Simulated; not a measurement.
# CsTa3O10Ca2, a composed functional: a self-consistent calculation at fixed positions

Program: an electronic-structure code (development build), plane waves with its own PAW datasets. The cell matches entry 1522043 of the Crystallography Open Database, at 1.000 times its volume per atom.

## Input

Lengths are in Å, energies in eV and positions fractional. Keys for the starting density, mixing and convergence are left out.

```yaml
crystal:
  lattice:
    - [3.8659, 0.0, 0.0]
    - [0.0, 3.8659, 0.0]
    - [0.0, 0.0, 15.2538]
  atoms:
    - { symbol: Cs, position: [0.5, 0.5, 0.5] }
    - { symbol: Ta, position: [0.0, 0.0, 0.0] }
    - { symbol: Ta, position: [0.0, 0.0, 0.2788] }
    - { symbol: Ta, position: [0.0, 0.0, 0.7212] }
    - { symbol: O, position: [0.0, 0.5, 0.255] }
    - { symbol: O, position: [0.5, 0.0, 0.255] }
    - { symbol: O, position: [0.0, 0.5, 0.745] }
    - { symbol: O, position: [0.5, 0.0, 0.745] }
    - { symbol: O, position: [0.0, 0.0, 0.125] }
    - { symbol: O, position: [0.0, 0.0, 0.875] }
    - { symbol: O, position: [0.0, 0.0, 0.391] }
    - { symbol: O, position: [0.0, 0.0, 0.609] }
    - { symbol: Ca, position: [0.5, 0.5, 0.146] }
    - { symbol: Ca, position: [0.5, 0.5, 0.854] }
    - { symbol: O, position: [0.0, 0.5, 0.0] }
    - { symbol: O, position: [0.5, 0.0, 0.0] }
kpoints:
  mp_grid: { grid: [5, 5, 2], shift: [0.5, 0.5, 0.0] }
magnetization:
  spin_polarized: false
scf:
  occupations: { method: gaussian, width: 0.0112 }
  lower_state_search: "off"
hamiltonian:
  pseudopotentials: { kind: paw }
  xc: { exchange: r2scan, correlation: pbe }
basis:
  ecutwfc: 500
```

## Result

- Free energy: -44866.1225 eV per cell, -2804.1327 eV per atom (its zero depends on the PAW datasets)
- Energy extrapolated to zero smearing: -44866.1225 eV per cell
- Valence electrons: 128
- k-points at the start of the run: 12
- Spin: not polarised

Electrons near each atom are the smooth valence density's integral over a sphere (radii in Å: Cs 1.40, Ta 1.40, O 0.95, Ca 1.40). The spheres may overlap, only waves up to 11 Å⁻¹ are summed, and the values aren't ionic charges.

| Atom | Electrons |
|---|---|
| Cs 1 | 6.70 |
| Ta 2 | 12.44 |
| Ta 3 | 12.42 |
| Ta 4 | 12.42 |
| O 5 | 5.89 |
| O 6 | 5.89 |
| O 7 | 5.89 |
| O 8 | 5.89 |
| O 9 | 5.82 |
| O 10 | 5.82 |
| O 11 | 5.87 |
| O 12 | 5.87 |
| Ca 13 | 8.33 |
| Ca 14 | 8.33 |
| O 15 | 5.91 |
| O 16 | 5.91 |

Long-wave Fourier components of the smooth valence density, as its integral over the cell times exp(-iG·r), in electrons:

| h k l | d, Å | Re | Im |
|---|---|---|---|
| 0 0 1 | 15.254 | 21.6 | 0.00 |
| 0 0 2 | 7.627 | -16.3 | 0.00 |
| 0 0 3 | 5.085 | 10.0 | 0.00 |
| 0 1 0 | 3.866 | 27.4 | 0.00 |
| 1 0 0 | 3.866 | 27.4 | 0.00 |
| 0 0 4 | 3.813 | 23.9 | 0.00 |
| 0 1 1 | 3.747 | 0.75 | 0.00 |
| 0 1 -1 | 3.747 | 0.75 | 0.00 |
| 1 0 1 | 3.747 | 0.75 | 0.00 |
| 1 0 -1 | 3.747 | 0.75 | 0.00 |
| 0 1 2 | 3.448 | -4.98 | 0.00 |
| 0 1 -2 | 3.448 | -4.98 | 0.00 |
| 1 0 2 | 3.448 | -4.98 | 0.00 |
| 1 0 -2 | 3.448 | -4.98 | 0.00 |

This state isn't known to be the ground state.
